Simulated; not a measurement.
# PtTlHf, PBEsol with spin-orbit coupling: a self-consistent calculation at fixed positions

Program: an electronic-structure code (development build), plane waves with its own PAW datasets. The cell is a known structure type with other elements put in, then strained and with its atoms displaced. It was generated, and needn't be a real material.

## Input

Lengths are in Å, energies in eV and positions fractional. Keys for the starting density, mixing and convergence are left out.

```yaml
crystal:
  lattice:
    - [0.112183, 3.150886, 3.231247]
    - [3.161352, -0.016445, 3.359875]
    - [3.072492, 3.190655, 0.072414]
  atoms:
    - { symbol: Pt, position: [0.422249, 0.476952, 0.580342] }
    - { symbol: Tl, position: [0.956907, 0.984955, 0.013586] }
    - { symbol: Hf, position: [0.259107, 0.237425, 0.277632] }
kpoints:
  mp_grid: { grid: [5, 5, 5], shift: [0.0, 0.5, 0.0] }
magnetization:
  noncollinear: true
  spin_orbit: true
scf:
  occupations: { method: fermi_dirac }
hamiltonian:
  pseudopotentials: { kind: paw_fr }
  xc: pbesol
basis:
  ecutwfc: 420
```

## Result

- Free energy: -39363.8611 eV per cell, -13121.2870 eV per atom (its zero depends on the PAW datasets)
- Energy extrapolated to zero smearing: -39363.8312 eV per cell
- Valence electrons: 57
- k-points at the start of the run: 63
- Spin: spinor wavefunctions, with every site's spin moment under 0.01 μB

Electrons near each atom are the smooth valence density's integral over a sphere (radii in Å: Pt 1.40, Tl 1.40, Hf 1.40). The spheres may overlap, only waves up to 11 Å⁻¹ are summed, and the values aren't ionic charges.

| Atom | Electrons |
|---|---|
| Pt 1 | 17.07 |
| Tl 2 | 11.70 |
| Hf 3 | 24.32 |

Long-wave Fourier components of the smooth valence density, as its integral over the cell times exp(-iG·r), in electrons:

| h k l | d, Å | Re | Im |
|---|---|---|---|
| 0 1 0 | 3.740 | -2.78 | -20.7 |
| 1 1 1 | 3.718 | -1.64 | 20.0 |
| 0 0 1 | 3.603 | -6.15 | -13.6 |
| 1 0 0 | 3.544 | -4.30 | -22.7 |
| 1 1 0 | 3.254 | -1.96 | 9.23 |
| 1 0 1 | 3.179 | 1.04 | 5.32 |
| 0 1 1 | 3.056 | -0.20 | -2.19 |
| 1 2 1 | 2.302 | 26.2 | 2.89 |
| 0 1 -1 | 2.294 | 24.6 | 9.14 |
| 2 1 1 | 2.254 | 23.7 | 4.02 |
| 1 1 2 | 2.212 | 24.2 | -6.20 |
| 1 -1 0 | 2.194 | 24.7 | 1.45 |
| 1 0 -1 | 2.160 | 21.1 | 9.09 |
| 1 2 0 | 1.991 | -2.25 | 9.24 |

This state isn't known to be the ground state.
